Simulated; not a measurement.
# Mn2S6Pb2, r2SCAN: a self-consistent calculation at fixed positions

Program: an electronic-structure code (development build), plane waves with its own PAW datasets. The cell is a known structure type with other elements put in, at an estimated volume. It was generated, and needn't be a real material.

## Input

Lengths are in Å, energies in eV and positions fractional. Keys for the starting density, mixing and convergence are left out.

```yaml
crystal:
  lattice:
    - [6.29410925, 0.0, 0.0]
    - [3.14705463, -5.45560142, 0.0]
    - [2.10441921, 0.0, -6.81510832]
  atoms:
    - { symbol: Mn, position: [0.333, 0.334, 0.0] }
    - { symbol: Mn, position: [0.667, 0.666, 0.0] }
    - { symbol: S, position: [0.751, 0.0, 0.753] }
    - { symbol: S, position: [0.249, 0.0, 0.247] }
    - { symbol: Pb, position: [0.057, 0.0, 0.829] }
    - { symbol: Pb, position: [0.943, 0.0, 0.171] }
    - { symbol: S, position: [0.414, 0.668, 0.752] }
    - { symbol: S, position: [0.918, 0.668, 0.248] }
    - { symbol: S, position: [0.586, 0.332, 0.248] }
    - { symbol: S, position: [0.082, 0.332, 0.752] }
kpoints:
  mp_grid: { grid: [4, 4, 3], shift: [0.0, 0.0, 0.5] }
magnetization:
  spin_polarized: false
scf:
  occupations: { method: fermi_dirac }
  lower_state_search: "off"
hamiltonian:
  pseudopotentials: { kind: paw }
  xc: r2scan
basis:
  ecutwfc: 500
```

## Result

- Free energy: -37073.0337 eV per cell, -3707.3034 eV per atom (its zero depends on the PAW datasets)
- Energy extrapolated to zero smearing: -37072.8103 eV per cell
- Valence electrons: 94
- k-points at the start of the run: 17
- Spin: not polarised

Electrons near each atom are the smooth valence density's integral over a sphere (radii in Å: Mn 1.40, S 1.32, Pb 1.40). The spheres may overlap, only waves up to 11 Å⁻¹ are summed, and the values aren't ionic charges.

| Atom | Electrons |
|---|---|
| Mn 1 | 13.86 |
| Mn 2 | 13.86 |
| S 3 | 5.50 |
| S 4 | 5.50 |
| Pb 5 | 13.12 |
| Pb 6 | 13.12 |
| S 7 | 5.48 |
| S 8 | 5.48 |
| S 9 | 5.48 |
| S 10 | 5.48 |

Long-wave Fourier components of the smooth valence density, as its integral over the cell times exp(-iG·r), in electrons:

| h k l | d, Å | Re | Im |
|---|---|---|---|
| 0 0 1 | 6.815 | 39.3 | 0.00 |
| 0 1 0 | 5.456 | 9.10 | 0.00 |
| 1 1 0 | 5.267 | 7.72 | 0.00 |
| 1 0 0 | 5.267 | 7.72 | 0.00 |
| 1 0 1 | 4.812 | 3.34 | 0.00 |
| 1 1 1 | 4.812 | 3.34 | 0.00 |
| 0 1 1 | 4.259 | -2.72 | 0.00 |
| 0 1 -1 | 4.259 | -2.72 | 0.00 |
| 1 0 -1 | 3.727 | -8.89 | 0.00 |
| 1 1 -1 | 3.727 | -8.89 | 0.00 |
| 0 0 2 | 3.408 | -5.84 | 0.00 |
| 1 1 2 | 3.272 | -14.4 | 0.00 |
| 1 0 2 | 3.272 | -14.4 | 0.00 |
| 1 2 0 | 3.112 | 35.5 | 0.00 |

This state isn't known to be the ground state.
